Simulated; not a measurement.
# GaNi2Hf, PBEsol: a self-consistent calculation at fixed positions

Program: an electronic-structure code (development build), plane waves with its own PAW datasets. The cell is a known structure type with other elements put in, at an estimated volume, with no exact symmetry. It was generated, and needn't be a real material.

## Input

Lengths are in Å, energies in eV and positions fractional. Keys for the starting density, mixing and convergence are left out.

```yaml
crystal:
  lattice:
    - [-0.003644, 3.045148, 3.032412]
    - [3.020201, 0.003363, 3.025405]
    - [3.030403, 3.048343, -0.006839]
  atoms:
    - { symbol: Ga, position: [0.020708, 0.015449, 0.974356] }
    - { symbol: Ni, position: [0.254263, 0.240039, 0.223021], spin: 1.88, spin_axis: [0.0, 0.0, 1.0] }
    - { symbol: Ni, position: [0.791707, 0.746217, 0.736609], spin: 1.88, spin_axis: [0.86603, 0.0, -0.5] }
    - { symbol: Hf, position: [0.496669, 0.492756, 0.51176] }
kpoints:
  mp_grid: { grid: [5, 5, 5], shift: [0.5, 0.5, 0.5] }
magnetization:
  noncollinear: true
  spin_orbit: false
scf:
  occupations: { method: fermi_dirac, width: 0.0635 }
hamiltonian:
  pseudopotentials: { kind: paw }
  xc: pbesol
basis:
  ecutwfc: 420
```

## Result

The moments were held by a constraint that the input above leaves out: spin_locking {"lock_directions": true}.

- Free energy: -30953.3257 eV per cell, -7738.3314 eV per atom (its zero depends on the PAW datasets)
- Energy extrapolated to zero smearing: -30953.3021 eV per cell
- Valence electrons: 75
- k-points at the start of the run: 63
- Spin: spinor wavefunctions, with every site's spin moment under 0.01 μB

Electrons near each atom are the smooth valence density's integral over a sphere (radii in Å: Ga 1.40, Ni 1.38, Hf 1.40). The spheres may overlap, only waves up to 11 Å⁻¹ are summed, and the values aren't ionic charges.

| Atom | Electrons |
|---|---|
| Ga 1 | 12.33 |
| Ni 2 | 17.89 |
| Ni 3 | 17.90 |
| Hf 4 | 24.23 |

Long-wave Fourier components of the smooth valence density, as the integral over the cell of the density times exp(-iG·r), in electrons:

| h k l | d, Å | Re | Im |
|---|---|---|---|
| 0 0 1 | 3.512 | -8.08 | 3.16 |
| 1 0 0 | 3.507 | -5.91 | -2.18 |
| 1 1 1 | 3.502 | -14.5 | -0.64 |
| 0 1 0 | 3.496 | -8.68 | -1.80 |
| 1 0 1 | 3.045 | -0.42 | -0.17 |
| 1 1 0 | 3.032 | -0.64 | 1.86 |
| 0 1 1 | 3.027 | -0.35 | -4.57 |
| 1 1 2 | 2.149 | 41.7 | 2.91 |
| 2 1 1 | 2.149 | 41.3 | -3.76 |
| 0 1 -1 | 2.149 | 42.1 | -2.16 |
| 1 0 -1 | 2.147 | 41.2 | -6.78 |
| 1 -1 0 | 2.144 | 41.9 | -4.67 |
| 1 2 1 | 2.137 | 41.8 | 0.81 |
| 1 0 2 | 1.836 | -8.38 | 2.17 |
